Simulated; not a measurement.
# TaO2F2, PBE: a self-consistent calculation at fixed positions

Program: an electronic-structure code (development build), plane waves with its own PAW datasets. The cell is a known structure type with other elements put in, at an estimated volume. It was generated, and needn't be a real material.

## Input

Lengths are in Å, energies in eV and positions fractional. Keys for the starting density, mixing and convergence are left out.

```yaml
crystal:
  lattice:
    - [4.04524, 0.0, 0.0]
    - [-2.02262, 3.503287, 0.0]
    - [-2.02262, 1.167762, 5.030745]
  atoms:
    - { symbol: Ta, position: [0.0, 0.0, 0.0] }
    - { symbol: O, position: [0.122, 0.878, 0.366] }
    - { symbol: O, position: [0.878, 0.122, 0.634] }
    - { symbol: F, position: [0.294, 0.706, 0.882] }
    - { symbol: F, position: [0.706, 0.294, 0.118] }
kpoints:
  mp_grid: { grid: [5, 5, 4], shift: [0.5, 0.5, 0.0] }
magnetization:
  spin_polarized: false
scf:
  occupations: { method: fermi_dirac }
  lower_state_search: "off"
hamiltonian:
  pseudopotentials: { kind: paw }
  xc: pbe
basis:
  ecutwfc: 420
```

## Result

- Free energy: -12681.4618 eV per cell, -2536.2924 eV per atom (its zero depends on the PAW datasets)
- Energy extrapolated to zero smearing: -12681.3935 eV per cell
- Valence electrons: 39
- k-points at the start of the run: 33
- Spin: not polarised

Electrons near each atom are the smooth valence density's integral over a sphere (radii in Å: Ta 1.40, O 0.95, F 0.96). The spheres may overlap, only waves up to 11 Å⁻¹ are summed, and the values aren't ionic charges.

| Atom | Electrons |
|---|---|
| Ta 1 | 11.36 |
| O 2 | 5.52 |
| O 3 | 5.52 |
| F 4 | 6.65 |
| F 5 | 6.65 |

Long-wave Fourier components of the smooth valence density, as its integral over the cell times exp(-iG·r), in electrons:

| h k l | d, Å | Re | Im |
|---|---|---|---|
| 0 0 1 | 5.031 | 11.5 | 0.00 |
| 1 0 0 | 3.413 | 11.0 | 0.00 |
| 0 1 0 | 3.413 | 11.0 | 0.00 |
| 1 -1 -1 | 3.413 | 11.0 | 0.00 |
| 0 1 1 | 3.178 | -2.32 | 0.00 |
| 1 0 -1 | 3.178 | -2.32 | 0.00 |
| 1 -1 0 | 3.178 | -2.32 | 0.00 |
| 1 0 1 | 2.567 | 1.89 | 0.00 |
| 0 1 -1 | 2.567 | 1.89 | 0.00 |
| 1 -1 -2 | 2.567 | 1.89 | 0.00 |
| 0 0 2 | 2.515 | 4.69 | 0.00 |
| 0 1 2 | 2.287 | -10.0 | 0.00 |
| 1 0 -2 | 2.287 | -10.0 | 0.00 |
| 1 -1 1 | 2.287 | -10.0 | 0.00 |

This state isn't known to be the ground state.
